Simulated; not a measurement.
# Ba, PBE: a self-consistent calculation at fixed positions

Program: an electronic-structure code (development build), plane waves with its own PAW datasets. The system is an isolated atom, molecule or cluster in a periodic box.

## Input

Lengths are in Å, energies in eV and positions fractional. Keys for the starting density, mixing and convergence are left out.

```yaml
crystal:
  lattice:
    - [6.701914, 0.0, 0.0]
    - [0.0, 6.394069, 0.0]
    - [0.0, 0.0, 7.804073]
  atoms:
    - { symbol: Ba, position: [0.248775, 0.748488, 0.267438] }
kpoints:
  mp_grid: { grid: [1, 1, 1], shift: [0.0, 0.0, 0.0] }
magnetization:
  spin_polarized: false
scf:
  occupations: { method: fermi_dirac }
  lower_state_search: "off"
hamiltonian:
  pseudopotentials: { kind: paw }
  xc: pbe
basis:
  ecutwfc: 420
```

## Result

- Free energy: -5949.0144 eV per cell, -5949.0144 eV per atom (its zero depends on the PAW datasets)
- Energy extrapolated to zero smearing: -5949.0124 eV per cell
- Valence electrons: 10
- k-points at the start of the run: 1
- Spin: not polarised

Electrons near each atom are the smooth valence density's integral over a sphere (radii in Å: Ba 1.40). The spheres may overlap, only waves up to 11 Å⁻¹ are summed, and the values aren't ionic charges.

| Atom | Electrons |
|---|---|
| Ba 1 | 7.18 |

Long-wave Fourier components of the smooth valence density, as its integral over the cell times exp(-iG·r), in electrons:

| h k l | d, Å | Re | Im |
|---|---|---|---|
| 0 0 1 | 7.804 | -0.87 | -7.92 |
| 1 0 0 | 6.702 | 0.06 | -7.26 |
| 0 1 0 | 6.394 | -0.07 | 7.00 |
| 1 0 1 | 5.084 | -6.17 | 0.63 |
| 1 0 -1 | 5.084 | 6.16 | 0.73 |
| 0 1 1 | 4.946 | 6.00 | -0.60 |
| 0 1 -1 | 4.946 | -5.99 | -0.72 |
| 1 1 0 | 4.626 | 5.66 | 0.10 |
| 1 -1 0 | 4.626 | -5.67 | 0.01 |
| 1 1 1 | 3.980 | -0.46 | -4.95 |
| 1 1 -1 | 3.980 | -0.63 | 4.94 |
| 1 -1 1 | 3.980 | 0.55 | 4.94 |
| 1 -1 -1 | 3.980 | 0.54 | -4.95 |
| 0 0 2 | 3.902 | -4.92 | 1.10 |

This state isn't known to be the ground state.
